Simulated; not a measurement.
# S2F2La2, PBE: a self-consistent calculation at fixed positions

Program: an electronic-structure code (development build), plane waves with its own PAW datasets. The cell is a known structure type with other elements put in, then strained and with its atoms displaced. It was generated, and needn't be a real material.

## Input

Lengths are in Å, energies in eV and positions fractional. Keys for the starting density, mixing and convergence are left out.

```yaml
crystal:
  lattice:
    - [4.067593, 0.020328, 0.003318]
    - [0.020328, 4.029567, -0.019192]
    - [0.005826, -0.033696, 7.249198]
  atoms:
    - { symbol: S, position: [0.242004, 0.331517, 0.646518] }
    - { symbol: S, position: [0.798573, 0.734244, 0.385257] }
    - { symbol: F, position: [0.691217, 0.326165, 0.009015] }
    - { symbol: F, position: [0.229288, 0.83156, 0.023258] }
    - { symbol: La, position: [0.279373, 0.20561, 0.235741] }
    - { symbol: La, position: [0.693346, 0.747516, 0.74222] }
kpoints:
  mp_grid: { grid: [5, 5, 3], shift: [0.0, 0.5, 0.5] }
magnetization:
  spin_polarized: false
scf:
  occupations: { method: fermi_dirac, width: 0.0283 }
  lower_state_search: "off"
hamiltonian:
  pseudopotentials: { kind: paw }
  xc: pbe
basis:
  ecutwfc: 420
```

## Result

- Free energy: -15932.8234 eV per cell, -2655.4706 eV per atom (its zero depends on the PAW datasets)
- Energy extrapolated to zero smearing: -15932.8234 eV per cell
- Valence electrons: 48
- k-points at the start of the run: 38
- Spin: not polarised

Electrons near each atom are the smooth valence density's integral over a sphere (radii in Å: S 1.32, F 0.96, La 1.40). The spheres may overlap, only waves up to 11 Å⁻¹ are summed, and the values aren't ionic charges.

| Atom | Electrons |
|---|---|
| S 1 | 5.47 |
| S 2 | 5.45 |
| F 3 | 6.70 |
| F 4 | 6.73 |
| La 5 | 8.20 |
| La 6 | 8.25 |

Long-wave Fourier components of the smooth valence density, as its integral over the cell times exp(-iG·r), in electrons:

| h k l | d, Å | Re | Im |
|---|---|---|---|
| 0 0 1 | 7.249 | 6.53 | -0.61 |
| 1 0 0 | 4.067 | -3.28 | -0.78 |
| 0 1 0 | 4.029 | -0.63 | 0.63 |
| 0 0 2 | 3.624 | 0.71 | -3.76 |
| 1 0 1 | 3.550 | -7.68 | -2.79 |
| 1 0 -1 | 3.545 | 3.16 | 0.05 |
| 0 1 -1 | 3.536 | 6.42 | 1.29 |
| 0 1 1 | 3.508 | -3.28 | -4.50 |
| 1 1 0 | 2.877 | -1.58 | -2.64 |
| 1 -1 0 | 2.848 | 3.38 | -7.30 |
| 1 0 2 | 2.708 | -4.78 | 1.71 |
| 0 1 -2 | 2.707 | 2.92 | 0.15 |
| 1 0 -2 | 2.704 | 5.96 | 0.10 |
| 0 1 2 | 2.682 | -3.81 | 0.60 |

This state isn't known to be the ground state.
